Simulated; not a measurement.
# Cs8F16O4Te4, a composed functional: a self-consistent calculation at fixed positions

Program: an electronic-structure code (development build), plane waves with its own PAW datasets. The cell is disordered. It was generated, and needn't be a real material.

## Input

Lengths are in Å, energies in eV and positions fractional. Keys for the starting density, mixing and convergence are left out.

```yaml
crystal:
  lattice:
    - [8.632887, -0.125985, -2.049469]
    - [0.748839, 8.424661, 2.043076]
    - [1.898401, 0.564565, 10.001486]
  atoms:
    - { symbol: Cs, position: [0.904154, 0.167219, 0.693044] }
    - { symbol: Cs, position: [0.304339, 0.634363, 0.661637] }
    - { symbol: Cs, position: [0.83402, 0.679609, 0.766999] }
    - { symbol: Cs, position: [0.625683, 0.810747, 0.386842] }
    - { symbol: F, position: [0.128125, 0.582576, 0.419223] }
    - { symbol: F, position: [0.872222, 0.219497, 0.1017] }
    - { symbol: F, position: [0.004612, 0.531023, 0.594682] }
    - { symbol: F, position: [0.95405, 0.360076, 0.957245] }
    - { symbol: F, position: [0.592676, 0.575706, 0.230686] }
    - { symbol: F, position: [0.121702, 0.892577, 0.337012] }
    - { symbol: F, position: [0.596978, 0.449014, 0.742039] }
    - { symbol: F, position: [0.190655, 0.973196, 0.468927] }
    - { symbol: F, position: [0.129884, 0.395301, 0.551556] }
    - { symbol: F, position: [0.933902, 0.66287, 0.436636] }
    - { symbol: F, position: [0.242531, 0.292023, 0.701953] }
    - { symbol: F, position: [0.76553, 0.474471, 0.310761] }
    - { symbol: F, position: [0.931857, 0.969684, 0.308454] }
    - { symbol: F, position: [0.193603, 0.230202, 0.876355] }
    - { symbol: F, position: [0.952471, 0.45489, 0.389107] }
    - { symbol: F, position: [0.221898, 0.563412, 0.945872] }
    - { symbol: Cs, position: [0.582284, 0.049871, 0.982633] }
    - { symbol: Cs, position: [0.45183, 0.098178, 0.594883] }
    - { symbol: Cs, position: [0.945764, 0.738827, 0.136677] }
    - { symbol: Cs, position: [0.284087, 0.394219, 0.235381] }
    - { symbol: O, position: [0.368879, 0.360482, 0.962428] }
    - { symbol: O, position: [0.345185, 0.02996, 0.332574] }
    - { symbol: O, position: [0.973517, 0.200417, 0.39832] }
    - { symbol: O, position: [0.805015, 0.511854, 0.547402] }
    - { symbol: Te, position: [0.459928, 0.67149, 0.971108] }
    - { symbol: Te, position: [0.295203, 0.876204, 0.182642] }
    - { symbol: Te, position: [0.665185, 0.409524, 0.034143] }
    - { symbol: Te, position: [0.724264, 0.214439, 0.304824] }
kpoints:
  mp_grid: { grid: [2, 2, 2], shift: [0.0, 0.0, 0.0] }
magnetization:
  spin_polarized: false
scf:
  occupations: { method: fermi_dirac, width: 0.045 }
  lower_state_search: "off"
hamiltonian:
  pseudopotentials: { kind: paw }
  xc: { exchange: { pbe: 0.38, slater: 0.62 }, correlation: pbe }
basis:
  ecutwfc: 420
```

## Result

- Free energy: -86500.8981 eV per cell, -2703.1531 eV per atom (its zero depends on the PAW datasets)
- Energy extrapolated to zero smearing: -86500.7891 eV per cell
- Valence electrons: 272
- k-points at the start of the run: 8
- Spin: not polarised

Electrons near each atom are the smooth valence density's integral over a sphere (radii in Å: Cs 1.40, F 0.96, O 0.95, Te 1.40). The spheres may overlap, only waves up to 11 Å⁻¹ are summed, and the values aren't ionic charges.

| Atom | Electrons |
|---|---|
| Cs 1 | 6.65 |
| Cs 2 | 6.68 |
| Cs 3 | 6.67 |
| Cs 4 | 6.69 |
| F 5 | 6.54 |
| F 6 | 6.55 |
| F 7 | 6.57 |
| F 8 | 6.53 |
| F 9 | 6.57 |
| F 10 | 6.53 |
| F 11 | 6.56 |
| F 12 | 6.52 |
| F 13 | 6.51 |
| F 14 | 6.53 |
| F 15 | 6.51 |
| F 16 | 6.54 |
| F 17 | 6.51 |
| F 18 | 6.46 |
| F 19 | 6.47 |
| F 20 | 6.56 |
| Cs 21 | 6.68 |
| Cs 22 | 6.66 |
| Cs 23 | 6.67 |
| Cs 24 | 6.68 |
| O 25 | 5.19 |
| O 26 | 5.30 |
| O 27 | 5.22 |
| O 28 | 5.21 |
| Te 29 | 13.95 |
| Te 30 | 13.87 |
| Te 31 | 13.89 |
| Te 32 | 13.84 |

Long-wave Fourier components of the smooth valence density, as its integral over the cell times exp(-iG·r), in electrons:

| h k l | d, Å | Re | Im |
|---|---|---|---|
| 0 0 1 | 9.712 | -4.98 | -38.5 |
| 1 0 0 | 8.860 | 13.2 | -0.08 |
| 0 1 0 | 8.296 | -41.7 | -12.3 |
| 0 1 1 | 7.526 | 0.13 | -27.1 |
| 1 0 -1 | 6.727 | -57.5 | 9.81 |
| 1 0 1 | 6.378 | -27.1 | -4.59 |
| 1 1 0 | 6.152 | 11.5 | -28.0 |
| 1 -1 0 | 5.964 | -24.1 | -9.40 |
| 1 -1 -1 | 5.773 | 35.6 | -5.97 |
| 1 1 1 | 5.699 | 18.5 | -34.3 |
| 0 1 -1 | 5.538 | -21.9 | 19.1 |
| 0 1 2 | 4.880 | -22.8 | 7.62 |
| 0 0 2 | 4.856 | 7.39 | 19.7 |
| 1 1 -1 | 4.808 | 43.8 | 24.5 |

This state isn't known to be the ground state.
